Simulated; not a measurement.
# Sb4Mg2, r2SCAN: a self-consistent calculation at fixed positions

Program: an electronic-structure code (development build), plane waves with its own PAW datasets. The cell is a known structure type with other elements put in, at an estimated volume. It was generated, and needn't be a real material.

## Input

Lengths are in Å, energies in eV and positions fractional. Keys for the starting density, mixing and convergence are left out.

```yaml
crystal:
  lattice:
    - [-2.370572, 3.698073, 4.070427]
    - [4.741144, 0.0, 0.0]
    - [2.370572, 3.698073, -4.070427]
  atoms:
    - { symbol: Sb, position: [0.215, 0.16, 0.895] }
    - { symbol: Sb, position: [0.605, 0.16, 0.285] }
    - { symbol: Sb, position: [0.785, 0.84, 0.105] }
    - { symbol: Sb, position: [0.395, 0.84, 0.715] }
    - { symbol: Mg, position: [0.8, 0.55, 0.7] }
    - { symbol: Mg, position: [0.2, 0.45, 0.3] }
kpoints:
  mp_grid: { grid: [4, 5, 4], shift: [0.0, 0.5, 0.0] }
magnetization:
  spin_polarized: false
scf:
  occupations: { method: fermi_dirac }
  lower_state_search: "off"
hamiltonian:
  pseudopotentials: { kind: paw }
  xc: r2scan
basis:
  ecutwfc: 500
```

## Result

- Free energy: -29846.4855 eV per cell, -4974.4142 eV per atom (its zero depends on the PAW datasets)
- Energy extrapolated to zero smearing: -29846.4390 eV per cell
- Valence electrons: 80
- k-points at the start of the run: 27
- Spin: not polarised

Electrons near each atom are the smooth valence density's integral over a sphere (radii in Å: Sb 1.40, Mg 1.40). The spheres may overlap, only waves up to 11 Å⁻¹ are summed, and the values aren't ionic charges.

| Atom | Electrons |
|---|---|
| Sb 1 | 13.27 |
| Sb 2 | 13.27 |
| Sb 3 | 13.27 |
| Sb 4 | 13.27 |
| Mg 5 | 8.76 |
| Mg 6 | 8.76 |

Long-wave Fourier components of the smooth valence density, as its integral over the cell times exp(-iG·r), in electrons:

| h k l | d, Å | Re | Im |
|---|---|---|---|
| 0 0 1 | 5.474 | 8.88 | 0.00 |
| 1 0 0 | 5.474 | -8.88 | 0.00 |
| 0 1 0 | 4.097 | 8.41 | 0.00 |
| 1 -1 -1 | 4.097 | 8.40 | 0.00 |
| 1 0 -1 | 4.070 | -5.81 | 0.00 |
| 1 0 1 | 3.698 | 16.5 | 0.00 |
| 0 1 -1 | 2.850 | 18.4 | 0.00 |
| 1 1 0 | 2.850 | -18.4 | 0.00 |
| 1 -1 -2 | 2.850 | 18.4 | 0.00 |
| 2 -1 -1 | 2.850 | -18.4 | 0.00 |
| 0 1 2 | 2.745 | 26.4 | 0.00 |
| 1 1 1 | 2.745 | 26.4 | 0.00 |
| 1 -1 1 | 2.745 | 26.4 | 0.00 |
| 2 -1 0 | 2.745 | 26.4 | 0.00 |

This state isn't known to be the ground state.
